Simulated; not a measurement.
# La2Fe2As2O2, PBE with spin-orbit coupling: a self-consistent calculation at fixed positions

Program: an electronic-structure code (development build), plane waves with its own PAW datasets. The cell matches entry 4107570 of the Crystallography Open Database, at 0.980 times its volume per atom.

## Input

Lengths are in Å, energies in eV and positions fractional. Keys for the starting density, mixing and convergence are left out.

```yaml
crystal:
  lattice:
    - [4.008671, 0.0, 0.0]
    - [0.0, 4.008671, 0.0]
    - [0.0, 0.0, 8.683155]
  atoms:
    - { symbol: La, position: [0.25, 0.25, 0.14154] }
    - { symbol: La, position: [0.75, 0.75, 0.85846] }
    - { symbol: Fe, position: [0.75, 0.25, 0.5], spin: 4, spin_axis: [0.0, 0.0, 1.0] }
    - { symbol: Fe, position: [0.25, 0.75, 0.5], spin: -4, spin_axis: [0.0, 0.0, 1.0] }
    - { symbol: As, position: [0.25, 0.25, 0.6512] }
    - { symbol: As, position: [0.75, 0.75, 0.3488] }
    - { symbol: O, position: [0.75, 0.25, 0.0] }
    - { symbol: O, position: [0.25, 0.75, 0.0] }
kpoints:
  mp_grid: { grid: [5, 5, 2], shift: [0.0, 0.0, 0.0] }
magnetization:
  noncollinear: true
  spin_orbit: true
scf:
  occupations: { method: fermi_dirac }
hamiltonian:
  pseudopotentials: { kind: paw_fr }
  xc: pbe
basis:
  ecutwfc: 420
```

## Result

- Free energy: -32329.1010 eV per cell, -4041.1376 eV per atom (its zero depends on the PAW datasets)
- Energy extrapolated to zero smearing: -32329.0258 eV per cell
- Valence electrons: 96
- k-points at the start of the run: 12
- Spin: spinor wavefunctions
- Total spin moment of the cell: about (0.0, 0.0, 0.0) μB

Electrons near each atom are the smooth valence density's integral over a sphere (radii in Å: La 1.40, Fe 1.40, As 1.40, O 0.95). The spheres may overlap, only waves up to 11 Å⁻¹ are summed, and the values aren't ionic charges. The spin moments are the program's own, under a smooth weight round each atom that overlaps its neighbours', so an atom can show some of a neighbour's spin and they needn't add up to the total.

| Atom | Electrons | Spin moment (x, y, z), μB |
|---|---|---|
| La 1 | 8.33 | 0.00, 0.00, 0.00 |
| La 2 | 8.33 | 0.00, 0.00, 0.00 |
| Fe 3 | 15.80 | 0.00, 0.00, 1.70 |
| Fe 4 | 15.80 | 0.00, 0.00, -1.70 |
| As 5 | 14.37 | 0.00, 0.00, 0.00 |
| As 6 | 14.37 | 0.00, 0.00, 0.00 |
| O 7 | 5.73 | 0.00, 0.00, -0.01 |
| O 8 | 5.73 | 0.00, 0.00, 0.01 |

Long-wave Fourier components of the smooth valence density, as its integral over the cell times exp(-iG·r), in electrons:

| h k l | d, Å | Re | Im |
|---|---|---|---|
| 0 0 1 | 8.683 | -23.4 | 0.00 |
| 0 0 2 | 4.342 | 27.1 | 0.00 |
| 0 1 1 | 3.639 | 10.0 | 0.00 |
| 0 1 -1 | 3.639 | -10.0 | 0.00 |
| 1 0 1 | 3.639 | 10.0 | 0.00 |
| 1 0 -1 | 3.639 | -10.0 | 0.00 |
| 0 1 2 | 2.945 | -26.5 | 0.00 |
| 0 1 -2 | 2.945 | 26.5 | 0.00 |
| 1 0 2 | 2.945 | -26.5 | 0.00 |
| 1 0 -2 | 2.945 | 26.5 | 0.00 |
| 0 0 3 | 2.894 | -1.36 | 0.00 |
| 1 1 0 | 2.835 | 4.15 | 0.00 |
| 1 -1 0 | 2.835 | -4.15 | 0.00 |
| 1 1 1 | 2.695 | -6.31 | 0.00 |

This state isn't known to be the ground state.
